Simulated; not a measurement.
# Au2Rb2I6, a composed functional: a self-consistent calculation at fixed positions

Program: an electronic-structure code (development build), plane waves with its own PAW datasets. The cell is a known structure type with other elements put in, at an estimated volume, with no exact symmetry. It was generated, and needn't be a real material.

## Input

Lengths are in Å, energies in eV and positions fractional. Keys for the starting density, mixing and convergence are left out.

```yaml
crystal:
  lattice:
    - [3.58517244, 3.74208304, 5.75858775]
    - [3.52072162, -3.92818139, 5.92046339]
    - [9.10965067, 0.0708949, 0.04822679]
  atoms:
    - { symbol: Au, position: [0.003658, 0.000707, 0.990917] }
    - { symbol: Au, position: [0.483738, 0.512179, 0.510103] }
    - { symbol: Rb, position: [0.734748, 0.729598, 0.764787] }
    - { symbol: Rb, position: [0.253172, 0.267693, 0.258732] }
    - { symbol: I, position: [0.272821, 0.797298, 0.196131] }
    - { symbol: I, position: [0.229482, 0.717702, 0.793251] }
    - { symbol: I, position: [0.707658, 0.186975, 0.827224] }
    - { symbol: I, position: [0.792003, 0.278866, 0.188485] }
    - { symbol: I, position: [0.717585, 0.720979, 0.356412] }
    - { symbol: I, position: [0.303696, 0.267161, 0.648311] }
kpoints:
  mp_grid: { grid: [3, 3, 3], shift: [0.5, 0.0, 0.0] }
magnetization:
  spin_polarized: false
scf:
  occupations: { method: fermi_dirac, width: 0.111 }
  lower_state_search: "off"
hamiltonian:
  pseudopotentials: { kind: paw }
  xc: { exchange: r2scan, correlation: pbesol }
basis:
  ecutwfc: 500
```

## Result

- Free energy: -78158.5216 eV per cell, -7815.8522 eV per atom (its zero depends on the PAW datasets)
- Energy extrapolated to zero smearing: -78158.4995 eV per cell
- Valence electrons: 158
- k-points at the start of the run: 14
- Spin: not polarised

Electrons near each atom are the smooth valence density's integral over a sphere (radii in Å: Au 1.40, Rb 1.40, I 1.40). The spheres may overlap, only waves up to 11 Å⁻¹ are summed, and the values aren't ionic charges.

| Atom | Electrons |
|---|---|
| Au 1 | 17.72 |
| Au 2 | 17.88 |
| Rb 3 | 7.45 |
| Rb 4 | 7.45 |
| I 5 | 15.06 |
| I 6 | 15.07 |
| I 7 | 15.08 |
| I 8 | 15.07 |
| I 9 | 15.15 |
| I 10 | 15.18 |

Long-wave Fourier components of the smooth valence density, as the integral over the cell of the density times exp(-iG·r), in electrons:

| h k l | d, Å | Re | Im |
|---|---|---|---|
| 0 0 1 | 7.754 | 3.83 | 2.00 |
| 1 1 1 | 6.606 | 3.43 | 0.59 |
| 0 1 0 | 6.527 | -1.61 | 1.48 |
| 1 0 0 | 6.280 | -8.98 | -2.32 |
| 1 0 1 | 5.857 | 46.4 | -0.45 |
| 1 1 0 | 5.817 | 44.1 | 1.33 |
| 0 1 1 | 5.806 | 44.6 | -2.62 |
| 1 1 2 | 4.493 | 7.51 | -2.98 |
| 0 1 -1 | 4.448 | 27.2 | -4.49 |
| 1 0 -1 | 4.271 | 23.9 | 8.92 |
| 1 2 1 | 3.964 | 11.8 | 0.33 |
| 1 0 2 | 3.886 | -24.1 | 5.38 |
| 0 0 2 | 3.877 | -24.7 | 1.80 |
| 2 1 1 | 3.867 | 14.7 | -0.01 |

This state isn't known to be the ground state.
